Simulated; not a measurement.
# Pt2Ir4, PBE: a self-consistent calculation at fixed positions

Program: an electronic-structure code (development build), plane waves with its own PAW datasets. The cell is disordered. It was generated, and needn't be a real material.

## Input

Lengths are in Å, energies in eV and positions fractional. Keys for the starting density, mixing and convergence are left out.

```yaml
crystal:
  lattice:
    - [4.150443, -0.067016, -0.157725]
    - [0.583774, 5.442102, -0.223769]
    - [0.085694, 0.76139, 4.056331]
  atoms:
    - { symbol: Pt, position: [0.970556, 0.05635, 0.880308] }
    - { symbol: Pt, position: [0.304345, 0.393179, 0.660606] }
    - { symbol: Ir, position: [0.882398, 0.430885, 0.161277] }
    - { symbol: Ir, position: [0.348008, 0.695144, 0.142861] }
    - { symbol: Ir, position: [0.696524, 0.730969, 0.641983] }
    - { symbol: Ir, position: [0.451274, 0.130792, 0.223762] }
kpoints:
  mp_grid: { grid: [4, 4, 5], shift: [0.0, 0.0, 0.0] }
magnetization:
  spin_polarized: false
scf:
  occupations: { method: fermi_dirac, width: 0.0911 }
  lower_state_search: "off"
hamiltonian:
  pseudopotentials: { kind: paw }
  xc: pbe
basis:
  ecutwfc: 420
```

## Result

- Free energy: -72783.1896 eV per cell, -12130.5316 eV per atom (its zero depends on the PAW datasets)
- Energy extrapolated to zero smearing: -72783.0862 eV per cell
- Valence electrons: 104
- k-points at the start of the run: 42
- Spin: not polarised

Electrons near each atom are the smooth valence density's integral over a sphere (radii in Å: Pt 1.40, Ir 1.40). The spheres may overlap, only waves up to 11 Å⁻¹ are summed, and the values aren't ionic charges.

| Atom | Electrons |
|---|---|
| Pt 1 | 17.36 |
| Pt 2 | 17.44 |
| Ir 3 | 16.36 |
| Ir 4 | 16.43 |
| Ir 5 | 16.19 |
| Ir 6 | 16.30 |

Long-wave Fourier components of the smooth valence density, as its integral over the cell times exp(-iG·r), in electrons:

| h k l | d, Å | Re | Im |
|---|---|---|---|
| 0 1 0 | 5.395 | -7.31 | -3.61 |
| 1 0 0 | 4.134 | -5.33 | -3.97 |
| 0 0 1 | 4.082 | 11.2 | -2.34 |
| 0 1 1 | 3.515 | 4.53 | -0.58 |
| 1 1 0 | 3.445 | -5.30 | -3.31 |
| 1 -1 0 | 3.139 | 9.06 | 9.96 |
| 0 1 -1 | 3.046 | 9.89 | -5.39 |
| 1 0 -1 | 2.954 | 13.9 | -9.94 |
| 1 0 1 | 2.857 | 6.64 | 7.86 |
| 1 1 1 | 2.723 | 7.85 | -7.31 |
| 0 2 0 | 2.697 | -0.72 | -6.66 |
| 1 -1 -1 | 2.634 | 1.71 | -31.8 |
| 1 1 -1 | 2.550 | 22.4 | -9.55 |
| 0 2 1 | 2.421 | -1.03 | -7.37 |

This state isn't known to be the ground state.
